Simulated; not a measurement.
# CdI2, HSE06 with spin-orbit coupling: a self-consistent calculation at fixed positions

Program: an electronic-structure code (development build), plane waves with its own PAW datasets. The cell is a known structure type with other elements put in, at an estimated volume. It was generated, and needn't be a real material.

## Input

Lengths are in Å, energies in eV and positions fractional. Keys for the starting density, mixing and convergence are left out.

```yaml
crystal:
  lattice:
    - [1.370725, -4.21491, 0.0]
    - [0.0, 2.330338, -3.770132]
    - [7.165671, 0.0, 0.0]
  atoms:
    - { symbol: Cd, position: [0.0, 0.0, 0.0] }
    - { symbol: I, position: [0.5, 0.75, 0.75] }
    - { symbol: I, position: [0.5, 0.25, 0.25] }
kpoints:
  mp_grid: { grid: [3, 3, 2], shift: [0, 0, 0] }
magnetization:
  noncollinear: true
  spin_orbit: true
scf:
  occupations: { method: gaussian, width: 0.0104 }
hamiltonian:
  pseudopotentials: { kind: paw_fr }
  xc: hse06
basis:
  ecutwfc: 420
```

## Result

The hybrid ran on the mesh above. Its free energy and density were then corrected to a 5×5×3 mesh, by adding the change that a PBE run showed between the two meshes.

- Free energy: -23290.0818 eV per cell, -7763.3606 eV per atom (its zero depends on the PAW datasets)
- Valence electrons: 54
- k-points at the start of the run: 8
- Spin: spinor wavefunctions, with every site's spin moment under 0.01 μB

Electrons near each atom are the smooth valence density's integral over a sphere (radii in Å: Cd 1.40, I 1.40). The spheres may overlap, only waves up to 11 Å⁻¹ are summed, and the values aren't ionic charges.

| Atom | Electrons |
|---|---|
| Cd 1 | 18.48 |
| I 2 | 15.09 |
| I 3 | 15.09 |

Long-wave Fourier components of the smooth valence density, as its integral over the cell times exp(-iG·r), in electrons:

| h k l | d, Å | Re | Im |
|---|---|---|---|
| 0 0 1 | 6.693 | 18.1 | 0.00 |
| 1 0 1 | 3.770 | 15.2 | 0.00 |
| 0 1 0 | 3.770 | 15.2 | 0.00 |
| 1 -1 0 | 3.770 | 15.2 | 0.00 |
| 0 1 1 | 3.585 | -8.38 | 0.00 |
| 1 0 0 | 3.585 | -8.37 | 0.00 |
| 1 -1 1 | 3.585 | -8.38 | 0.00 |
| 0 0 2 | 3.347 | -7.70 | 0.00 |
| 0 1 -1 | 3.049 | 34.1 | 0.00 |
| 1 0 2 | 3.049 | 34.1 | 0.00 |
| 1 -1 -1 | 3.049 | 34.1 | 0.00 |
| 0 1 2 | 2.775 | 12.6 | 0.00 |
| 1 0 -1 | 2.775 | 12.6 | 0.00 |
| 1 -1 2 | 2.775 | 12.6 | 0.00 |

This state isn't known to be the ground state.
